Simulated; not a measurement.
# ISr2Os, a composed functional: a self-consistent calculation at fixed positions

Program: an electronic-structure code (development build), plane waves with its own PAW datasets. The cell is a known structure type with other elements put in, at an estimated volume. It was generated, and needn't be a real material.

## Input

Lengths are in Å, energies in eV and positions fractional. Keys for the starting density, mixing and convergence are left out.

```yaml
crystal:
  lattice:
    - [2.007026, 3.476269, 0.0]
    - [-2.007026, 3.476269, 0.0]
    - [-2.007026, 1.158753, 7.711808]
  atoms:
    - { symbol: I, position: [0.0, 0.0, 0.0] }
    - { symbol: Sr, position: [0.2764, 0.4472, 0.8292] }
    - { symbol: Sr, position: [0.7236, 0.5528, 0.1708] }
    - { symbol: Os, position: [0.5, 0.0, 0.5] }
kpoints:
  mp_grid: { grid: [5, 5, 3], shift: [0.0, 0.0, 0.0] }
magnetization:
  spin_polarized: false
scf:
  occupations: { method: fermi_dirac }
  lower_state_search: "off"
hamiltonian:
  pseudopotentials: { kind: paw }
  xc: { exchange: rpbe, correlation: lda }
basis:
  ecutwfc: 420
```

## Result

- Free energy: -26248.5673 eV per cell, -6562.1418 eV per atom (its zero depends on the PAW datasets)
- Energy extrapolated to zero smearing: -26248.4764 eV per cell
- Valence electrons: 53
- k-points at the start of the run: 24
- Spin: not polarised

Electrons near each atom are the smooth valence density's integral over a sphere (radii in Å: I 1.40, Sr 1.40, Os 1.40). The spheres may overlap, only waves up to 11 Å⁻¹ are summed, and the values aren't ionic charges.

| Atom | Electrons |
|---|---|
| I 1 | 15.78 |
| Sr 2 | 8.50 |
| Sr 3 | 8.50 |
| Os 4 | 14.36 |

Long-wave Fourier components of the smooth valence density, as its integral over the cell times exp(-iG·r), in electrons:

| h k l | d, Å | Re | Im |
|---|---|---|---|
| 0 0 1 | 7.712 | 9.01 | 0.00 |
| 0 0 2 | 3.856 | 16.9 | 0.00 |
| 0 1 1 | 3.438 | -0.86 | 0.00 |
| 1 0 0 | 3.438 | -0.86 | 0.00 |
| 1 1 0 | 3.438 | -0.86 | 0.00 |
| 1 1 1 | 3.329 | 11.2 | 0.00 |
| 0 1 0 | 3.329 | 11.2 | 0.00 |
| 1 0 -1 | 3.329 | 11.2 | 0.00 |
| 0 1 2 | 2.979 | 26.4 | 0.00 |
| 1 0 1 | 2.979 | 26.4 | 0.00 |
| 1 1 -1 | 2.979 | 26.4 | 0.00 |
| 0 1 -1 | 2.779 | -5.08 | 0.00 |
| 1 0 -2 | 2.779 | -5.08 | 0.00 |
| 1 1 2 | 2.779 | -5.08 | 0.00 |

This state isn't known to be the ground state.
